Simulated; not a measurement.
# Fe2O2, PBE: a self-consistent calculation at fixed positions

Program: an electronic-structure code (development build), plane waves with its own PAW datasets. The cell is a known structure type with other elements put in, at an estimated volume. It was generated, and needn't be a real material.

## Input

Lengths are in Å, energies in eV and positions fractional. Keys for the starting density, mixing and convergence are left out.

```yaml
crystal:
  lattice:
    - [4.32252687, 2.16126343, 2.16126343]
    - [2.16126343, 4.32252687, 2.16126343]
    - [2.16126343, 2.16126343, 4.32252687]
  atoms:
    - { symbol: Fe, position: [0.0, 0.0, 0.0], spin: 4.0 }
    - { symbol: Fe, position: [0.5, 0.5, 0.5], spin: 4.0 }
    - { symbol: O, position: [0.25, 0.25, 0.25] }
    - { symbol: O, position: [0.75, 0.75, 0.75] }
kpoints:
  mp_grid: { grid: [7, 7, 7], shift: [0.0, 0.0, 0.0] }
magnetization:
  spin_polarized: true
scf:
  occupations: { method: fermi_dirac, width: 0.0124 }
hamiltonian:
  pseudopotentials: { kind: paw }
  xc: pbe
basis:
  ecutwfc: 420
```

## Result

- Free energy: -10094.2336 eV per cell, -2523.5584 eV per atom (its zero depends on the PAW datasets)
- Energy extrapolated to zero smearing: -10094.2329 eV per cell
- Valence electrons: 44
- k-points at the start of the run: 44
- Spin: collinear
- Total spin moment of the cell: about 8.0 μB

Electrons near each atom are the smooth valence density's integral over a sphere (radii in Å: Fe 1.40, O 0.95). The spheres may overlap, only waves up to 11 Å⁻¹ are summed, and the values aren't ionic charges. The spin moments are the program's own, from other spheres that don't overlap.

| Atom | Electrons | Spin moment, μB |
|---|---|---|
| Fe 1 | 15.44 | 3.46 |
| Fe 2 | 15.44 | 3.46 |
| O 3 | 5.70 | 0.32 |
| O 4 | 5.70 | 0.32 |

Long-wave Fourier components of the smooth valence density, as its integral over the cell times exp(-iG·r), in electrons:

| h k l | d, Å | Re | Im |
|---|---|---|---|
| 1 1 0 | 2.496 | 12.5 | 0.00 |
| 0 1 1 | 2.496 | 12.5 | 0.00 |
| 1 0 1 | 2.496 | 12.5 | 0.00 |
| 2 2 2 | 2.496 | 12.5 | 0.00 |
| 2 1 1 | 2.161 | 24.8 | 0.00 |
| 1 2 1 | 2.161 | 24.8 | 0.00 |
| 1 1 2 | 2.161 | 24.8 | 0.00 |
| 1 0 -1 | 1.528 | 16.1 | 0.00 |
| 1 -1 0 | 1.528 | 16.1 | 0.00 |
| 0 1 -1 | 1.528 | 16.1 | 0.00 |
| 3 2 3 | 1.528 | 16.1 | 0.00 |
| 3 3 2 | 1.528 | 16.1 | 0.00 |
| 2 3 3 | 1.528 | 16.1 | 0.00 |
| 2 0 0 | 1.303 | 7.04 | 0.00 |

This state isn't known to be the ground state.
